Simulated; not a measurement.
# Co2C2O6, PBE: a self-consistent calculation at fixed positions

Program: an electronic-structure code (development build), plane waves with its own PAW datasets. The cell is strained, with displaced atoms. It was generated, and needn't be a real material.

## Input

Lengths are in Å, energies in eV and positions fractional. Keys for the starting density, mixing and convergence are left out.

```yaml
crystal:
  lattice:
    - [4.763628, -0.04854, 0.01292]
    - [-2.423851, 4.104174, -0.069515]
    - [-2.381997, 1.306303, 4.904704]
  atoms:
    - { symbol: Co, position: [0.013676, 0.994659, 0.014612] }
    - { symbol: Co, position: [0.479733, 0.469338, 0.511545] }
    - { symbol: C, position: [0.245575, 0.744288, 0.745916] }
    - { symbol: C, position: [0.755643, 0.256087, 0.263055] }
    - { symbol: O, position: [0.494719, 0.752567, 0.713132] }
    - { symbol: O, position: [0.251447, 0.998327, 0.770489] }
    - { symbol: O, position: [0.999966, 0.481791, 0.77581] }
    - { symbol: O, position: [0.45999, 0.248371, 0.22984] }
    - { symbol: O, position: [0.767984, 0.971029, 0.264463] }
    - { symbol: O, position: [0.98908, 0.518931, 0.23533] }
kpoints:
  mp_grid: { grid: [5, 5, 4], shift: [0.0, 0.0, 0.0] }
magnetization:
  spin_polarized: false
scf:
  occupations: { method: fermi_dirac }
  lower_state_search: "off"
hamiltonian:
  pseudopotentials: { kind: paw }
  xc: pbe
basis:
  ecutwfc: 420
```

## Result

- Free energy: -14151.7156 eV per cell, -1415.1716 eV per atom (its zero depends on the PAW datasets)
- Energy extrapolated to zero smearing: -14151.5617 eV per cell
- Valence electrons: 78
- k-points at the start of the run: 51
- Spin: not polarised

Electrons near each atom are the smooth valence density's integral over a sphere (radii in Å: Co 1.39, C 1.06, O 0.95). The spheres may overlap, only waves up to 11 Å⁻¹ are summed, and the values aren't ionic charges.

| Atom | Electrons |
|---|---|
| Co 1 | 16.52 |
| Co 2 | 16.27 |
| C 3 | 6.58 |
| C 4 | 5.98 |
| O 5 | 5.99 |
| O 6 | 5.99 |
| O 7 | 6.07 |
| O 8 | 5.91 |
| O 9 | 5.78 |
| O 10 | 6.12 |

Long-wave Fourier components of the smooth valence density, as the integral over the cell of the density times exp(-iG·r), in electrons:

| h k l | d, Å | Re | Im |
|---|---|---|---|
| 0 0 1 | 4.930 | 0.66 | -0.41 |
| 1 -1 -1 | 3.975 | 0.51 | -0.30 |
| 0 1 0 | 3.963 | 0.20 | -1.20 |
| 1 0 0 | 3.919 | 0.86 | -4.08 |
| 1 -1 0 | 3.651 | 14.8 | -2.90 |
| 1 0 -1 | 3.587 | 14.7 | 2.16 |
| 0 1 1 | 3.525 | 13.4 | -0.79 |
| 0 1 -1 | 2.783 | 32.8 | 3.06 |
| 1 -1 -2 | 2.733 | 32.5 | 3.06 |
| 1 0 1 | 2.724 | 36.1 | -3.12 |
| 0 0 2 | 2.465 | -3.00 | -4.02 |
| 1 -1 1 | 2.432 | -2.04 | -5.25 |
| 1 0 -2 | 2.407 | -0.29 | -4.32 |
| 1 -2 -1 | 2.382 | 15.5 | -1.65 |

This state isn't known to be the ground state. Spin polarisation was switched off, and a magnetic state may lie much lower.
